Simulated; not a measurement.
# Pt3Y, r2SCAN: a self-consistent calculation at fixed positions

Program: an electronic-structure code (development build), plane waves with its own PAW datasets. The cell matches entry 1537937 of the Crystallography Open Database, at 0.993 times its volume per atom.

## Input

Lengths are in Å, energies in eV and positions fractional. Keys for the starting density, mixing and convergence are left out.

```yaml
crystal:
  lattice:
    - [4.059901, 0.0, 0.0]
    - [0.0, 4.059901, 0.0]
    - [0.0, 0.0, 4.059901]
  atoms:
    - { symbol: Pt, position: [0.0, 0.5, 0.5] }
    - { symbol: Pt, position: [0.5, 0.0, 0.5] }
    - { symbol: Pt, position: [0.5, 0.5, 0.0] }
    - { symbol: "Y", position: [0.0, 0.0, 0.0] }
kpoints:
  mp_grid: { grid: [5, 5, 5], shift: [0.5, 0.5, 0.5] }
magnetization:
  spin_polarized: false
scf:
  occupations: { method: methfessel_paxton, width: 0.0189 }
  lower_state_search: "off"
hamiltonian:
  pseudopotentials: { kind: paw }
  xc: r2scan
basis:
  ecutwfc: 500
```

## Result

- Free energy: -41474.2929 eV per cell, -10368.5732 eV per atom (its zero depends on the PAW datasets)
- Energy extrapolated to zero smearing: -41474.2930 eV per cell
- Valence electrons: 65
- k-points at the start of the run: 10
- Spin: not polarised

Electrons near each atom are the smooth valence density's integral over a sphere (radii in Å: Pt 1.40, Y 1.40). The spheres may overlap, only waves up to 11 Å⁻¹ are summed, and the values aren't ionic charges.

| Atom | Electrons |
|---|---|
| Pt 1 | 17.10 |
| Pt 2 | 17.10 |
| Pt 3 | 17.10 |
| Y 4 | 9.17 |

Long-wave Fourier components of the smooth valence density, as its integral over the cell times exp(-iG·r), in electrons:

| h k l | d, Å | Re | Im |
|---|---|---|---|
| 0 0 1 | 4.060 | -6.49 | 0.00 |
| 0 1 0 | 4.060 | -6.49 | 0.00 |
| 1 0 0 | 4.060 | -6.49 | 0.00 |
| 0 1 1 | 2.871 | -5.45 | 0.00 |
| 0 1 -1 | 2.871 | -5.45 | 0.00 |
| 1 0 1 | 2.871 | -5.45 | 0.00 |
| 1 0 -1 | 2.871 | -5.45 | 0.00 |
| 1 1 0 | 2.871 | -5.45 | 0.00 |
| 1 -1 0 | 2.871 | -5.45 | 0.00 |
| 1 1 1 | 2.344 | 28.3 | 0.00 |
| 1 1 -1 | 2.344 | 28.3 | 0.00 |
| 1 -1 1 | 2.344 | 28.3 | 0.00 |
| 1 -1 -1 | 2.344 | 28.3 | 0.00 |
| 0 0 2 | 2.030 | 22.5 | 0.00 |

This state isn't known to be the ground state.
